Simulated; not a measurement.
# CaS, BLYP: a self-consistent calculation at fixed positions

Program: an electronic-structure code (development build), plane waves with its own PAW datasets. The cell is a known structure type with other elements put in, at an estimated volume. It was generated, and needn't be a real material.

## Input

Lengths are in Å, energies in eV and positions fractional. Keys for the starting density, mixing and convergence are left out.

```yaml
crystal:
  lattice:
    - [0.0, 2.907268, 2.907268]
    - [2.907268, 0.0, 2.907268]
    - [2.907268, 2.907268, 0.0]
  atoms:
    - { symbol: Ca, position: [0.0, 0.0, 0.0] }
    - { symbol: S, position: [0.5, 0.5, 0.5] }
kpoints:
  mp_grid: { grid: [5, 5, 5], shift: [0.0, 0.0, 0.0] }
magnetization:
  spin_polarized: false
scf:
  occupations: { method: cold, width: 0.0117 }
  lower_state_search: "off"
hamiltonian:
  pseudopotentials: { kind: paw }
  xc: blyp
basis:
  ecutwfc: 420
```

## Result

- Free energy: -2733.8511 eV per cell, -1366.9255 eV per atom (its zero depends on the PAW datasets)
- Energy extrapolated to zero smearing: -2733.8511 eV per cell
- Valence electrons: 16
- k-points at the start of the run: 10
- Spin: not polarised

Electrons near each atom are the smooth valence density's integral over a sphere (radii in Å: Ca 1.40, S 1.32). The spheres may overlap, only waves up to 11 Å⁻¹ are summed, and the values aren't ionic charges.

| Atom | Electrons |
|---|---|
| Ca 1 | 8.41 |
| S 2 | 5.39 |

Long-wave Fourier components of the smooth valence density, as its integral over the cell times exp(-iG·r), in electrons:

| h k l | d, Å | Re | Im |
|---|---|---|---|
| 0 1 0 | 3.357 | 2.86 | 0.00 |
| 1 0 0 | 3.357 | 2.86 | 0.00 |
| 0 0 1 | 3.357 | 2.86 | 0.00 |
| 1 1 1 | 3.357 | 2.86 | 0.00 |
| 0 1 1 | 2.907 | 8.05 | 0.00 |
| 1 0 1 | 2.907 | 8.05 | 0.00 |
| 1 1 0 | 2.907 | 8.05 | 0.00 |
| 1 -1 0 | 2.056 | 4.62 | 0.00 |
| 0 1 -1 | 2.056 | 4.62 | 0.00 |
| 1 0 -1 | 2.056 | 4.62 | 0.00 |
| 1 1 2 | 2.056 | 4.62 | 0.00 |
| 1 2 1 | 2.056 | 4.62 | 0.00 |
| 2 1 1 | 2.056 | 4.62 | 0.00 |
| 1 -1 1 | 1.753 | 2.58 | 0.00 |

This state isn't known to be the ground state.
